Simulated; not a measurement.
# KAg2PS4, r2SCAN: a self-consistent calculation at fixed positions

Program: an electronic-structure code (development build), plane waves with its own PAW datasets. The cell is strained, with displaced atoms. It was generated, and needn't be a real material.

## Input

Lengths are in Å, energies in eV and positions fractional. Keys for the starting density, mixing and convergence are left out.

```yaml
crystal:
  lattice:
    - [-3.240911, 3.270937, 4.041758]
    - [3.271035, -3.293769, 4.084846]
    - [3.268828, 3.321686, -4.060335]
  atoms:
    - { symbol: K, position: [0.496204, 0.498055, 0.973983] }
    - { symbol: Ag, position: [0.77098, 0.247226, 0.497394] }
    - { symbol: Ag, position: [0.25342, 0.761434, 0.502034] }
    - { symbol: P, position: [0.010141, 0.009006, 0.004818] }
    - { symbol: S, position: [0.323972, 0.310159, 0.345791] }
    - { symbol: S, position: [0.681898, 0.052668, 0.004676] }
    - { symbol: S, position: [0.963684, 0.954065, 0.625709] }
    - { symbol: S, position: [0.043823, 0.688955, 0.010552] }
kpoints:
  mp_grid: { grid: [4, 4, 4], shift: [0.0, 0.5, 0.0] }
magnetization:
  spin_polarized: false
scf:
  occupations: { method: fermi_dirac }
  lower_state_search: "off"
hamiltonian:
  pseudopotentials: { kind: paw }
  xc: r2scan
basis:
  ecutwfc: 500
```

## Result

- Free energy: -21137.3627 eV per cell, -2642.1703 eV per atom (its zero depends on the PAW datasets)
- Energy extrapolated to zero smearing: -21137.3627 eV per cell
- Valence electrons: 76
- k-points at the start of the run: 32
- Spin: not polarised

Electrons near each atom are the smooth valence density's integral over a sphere (radii in Å: K 1.40, Ag 1.40, P 1.39, S 1.32). The spheres may overlap, only waves up to 11 Å⁻¹ are summed, and the values aren't ionic charges.

| Atom | Electrons |
|---|---|
| K 1 | 7.84 |
| Ag 2 | 18.04 |
| Ag 3 | 18.05 |
| P 4 | 5.68 |
| S 5 | 5.61 |
| S 6 | 5.52 |
| S 7 | 5.51 |
| S 8 | 5.54 |

Long-wave Fourier components of the smooth valence density, as the integral over the cell of the density times exp(-iG·r), in electrons:

| h k l | d, Å | Re | Im |
|---|---|---|---|
| 0 1 -1 | 5.134 | 0.04 | 0.75 |
| 0 1 0 | 5.114 | 3.03 | -0.50 |
| 1 0 0 | 5.105 | 2.97 | -0.65 |
| 1 0 -1 | 5.076 | -1.37 | 0.93 |
| 0 0 1 | 4.663 | -18.7 | 0.04 |
| 1 -1 0 | 4.623 | -18.6 | 0.70 |
| 1 1 -1 | 4.063 | -23.9 | 2.28 |
| 1 -1 1 | 3.296 | 26.2 | -0.50 |
| 1 -1 -1 | 3.270 | 26.4 | -1.89 |
| 0 2 -1 | 3.066 | 31.7 | -11.3 |
| 1 1 0 | 3.065 | 32.3 | 6.08 |
| 1 1 -2 | 3.061 | 32.2 | 4.36 |
| 2 0 -1 | 3.038 | 30.6 | -13.1 |
| 0 1 -2 | 2.777 | -4.02 | 6.71 |

This state isn't known to be the ground state.
